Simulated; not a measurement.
# AgFeO2, PBE +U: a self-consistent calculation at fixed positions

Program: an electronic-structure code (development build), plane waves with its own PAW datasets. The cell is a crystal's, with a point defect. It was generated, and needn't be a real material.

## Input

Lengths are in Å, energies in eV and positions fractional. Keys for the starting density, mixing and convergence are left out.

```yaml
crystal:
  lattice:
    - [3.096329, 0.028721, 0.031537]
    - [-1.523291, 2.666624, 0.022366]
    - [-1.475571, 0.969081, 6.09319]
  atoms:
    - { symbol: Ag, position: [0.987726, 0.003955, 0.9943] }
    - { symbol: Fe, position: [0.097668, 0.854983, 0.349721] }
    - { symbol: O, position: [0.885301, 0.087576, 0.662816] }
    - { symbol: O, position: [0.488782, 0.528177, 0.492146] }
kpoints:
  mp_grid: { grid: [7, 7, 3], shift: [0.5, 0.5, 0.0] }
magnetization:
  spin_polarized: true
scf:
  occupations: { method: fermi_dirac }
hamiltonian:
  pseudopotentials: { kind: paw }
  xc: pbe
  hubbard:
    projectors: all-electron-ortho-atomic
    sites: [{ species: Fe, l: d, u_eff: 4.26 }]
basis:
  ecutwfc: 420
```

## Result

- Free energy: -13196.2702 eV per cell, -3299.0676 eV per atom (its zero depends on the PAW datasets)
- Energy extrapolated to zero smearing: -13196.2372 eV per cell
- Valence electrons: 47
- k-points at the start of the run: 74
- Spin: collinear
- Total spin moment of the cell: about 2.8 μB

Electrons near each atom are the smooth valence density's integral over a sphere (radii in Å: Ag 1.40, Fe 1.40, O 0.95). The spheres may overlap, only waves up to 11 Å⁻¹ are summed, and the values aren't ionic charges. The spin moments are the program's own, from other spheres that don't overlap.

| Atom | Electrons | Spin moment, μB |
|---|---|---|
| Ag 1 | 18.31 | 0.04 |
| Fe 2 | 15.98 | 3.15 |
| O 3 | 5.39 | -0.78 |
| O 4 | 5.60 | -0.07 |

Eigenvalues of the Hubbard occupation matrices (spin up; spin down):

- Fe 2 3d: 0.97 0.97 0.98 1.00 1.00; 0.06 0.07 0.19 0.20 0.82

Long-wave Fourier components of the smooth valence density, as its integral over the cell times exp(-iG·r), in electrons:

| h k l | d, Å | Re | Im |
|---|---|---|---|
| 0 0 1 | 6.093 | 0.06 | -6.58 |
| 0 0 2 | 3.047 | 11.5 | 8.08 |
| 1 0 0 | 2.685 | 19.1 | -2.87 |
| 0 1 0 | 2.641 | 17.2 | 6.66 |
| 1 -1 -1 | 2.631 | 18.2 | 3.57 |
| 0 1 1 | 2.592 | 18.1 | -6.39 |
| 1 0 -1 | 2.569 | 15.6 | 7.04 |
| 1 -1 0 | 2.556 | 16.4 | -4.56 |
| 1 0 1 | 2.359 | 1.16 | -0.54 |
| 1 -1 -2 | 2.296 | 0.83 | 2.80 |
| 0 1 -1 | 2.283 | 0.74 | -2.60 |
| 0 1 2 | 2.192 | -5.44 | 1.90 |
| 1 -1 1 | 2.154 | -4.56 | 4.34 |
| 1 0 -2 | 2.140 | -4.31 | -3.89 |

This state isn't known to be the ground state.
